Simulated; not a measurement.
# Ru3Hf, r2SCAN with spin-orbit coupling: a self-consistent calculation at fixed positions

Program: an electronic-structure code (development build), plane waves with its own PAW datasets. The cell is a known structure type with other elements put in, at an estimated volume. It was generated, and needn't be a real material.

## Input

Lengths are in Å, energies in eV and positions fractional. Keys for the starting density, mixing and convergence are left out.

```yaml
crystal:
  lattice:
    - [3.87053, 0.0, 0.0]
    - [0.0, 3.87053, 0.0]
    - [0.0, 0.0, 3.87053]
  atoms:
    - { symbol: Ru, position: [0.0, 0.5, 0.5], spin: 2, spin_axis: [0.0, 0.0, 1.0] }
    - { symbol: Ru, position: [0.5, 0.0, 0.5], spin: 2, spin_axis: [0.0, 0.0, 1.0] }
    - { symbol: Ru, position: [0.5, 0.5, 0.0], spin: 2, spin_axis: [0.0, 0.0, 1.0] }
    - { symbol: Hf, position: [0.0, 0.0, 0.0] }
kpoints:
  mp_grid: { grid: [5, 5, 5], shift: [0.0, 0.0, 0.0] }
magnetization:
  noncollinear: true
  spin_orbit: true
scf:
  occupations: { method: cold, width: 0.2666 }
hamiltonian:
  pseudopotentials: { kind: paw_fr }
  xc: r2scan
basis:
  ecutwfc: 500
```

## Result

- Free energy: -33360.8720 eV per cell, -8340.2180 eV per atom (its zero depends on the PAW datasets)
- Energy extrapolated to zero smearing: -33360.8722 eV per cell
- Valence electrons: 74
- k-points at the start of the run: 18
- Spin: spinor wavefunctions
- Total spin moment of the cell: about (0.0, 0.0, 0.6) μB

Electrons near each atom are the smooth valence density's integral over a sphere (radii in Å: Ru 1.40, Hf 1.40). The spheres may overlap, only waves up to 11 Å⁻¹ are summed, and the values aren't ionic charges. The spin moments are the program's own, under a smooth weight round each atom that overlaps its neighbours', so an atom can show some of a neighbour's spin and they needn't add up to the total.

| Atom | Electrons | Spin moment (x, y, z), μB |
|---|---|---|
| Ru 1 | 15.45 | 0.00, 0.00, 0.18 |
| Ru 2 | 15.45 | 0.00, 0.00, 0.18 |
| Ru 3 | 15.45 | 0.00, 0.00, 0.17 |
| Hf 4 | 24.43 | 0.00, 0.00, 0.00 |

Long-wave Fourier components of the smooth valence density, as its integral over the cell times exp(-iG·r), in electrons:

| h k l | d, Å | Re | Im |
|---|---|---|---|
| 0 0 1 | 3.870 | 8.41 | 0.00 |
| 0 1 0 | 3.870 | 8.41 | 0.00 |
| 1 0 0 | 3.870 | 8.41 | 0.00 |
| 0 1 1 | 2.737 | 7.47 | 0.00 |
| 0 1 -1 | 2.737 | 7.47 | 0.00 |
| 1 0 1 | 2.737 | 7.47 | 0.00 |
| 1 0 -1 | 2.737 | 7.47 | 0.00 |
| 1 1 0 | 2.737 | 7.47 | 0.00 |
| 1 -1 0 | 2.737 | 7.47 | 0.00 |
| 1 1 1 | 2.235 | 34.2 | 0.00 |
| 1 1 -1 | 2.235 | 34.2 | 0.00 |
| 1 -1 1 | 2.235 | 34.2 | 0.00 |
| 1 -1 -1 | 2.235 | 34.2 | 0.00 |
| 0 0 2 | 1.935 | 27.9 | 0.00 |

This state isn't known to be the ground state.
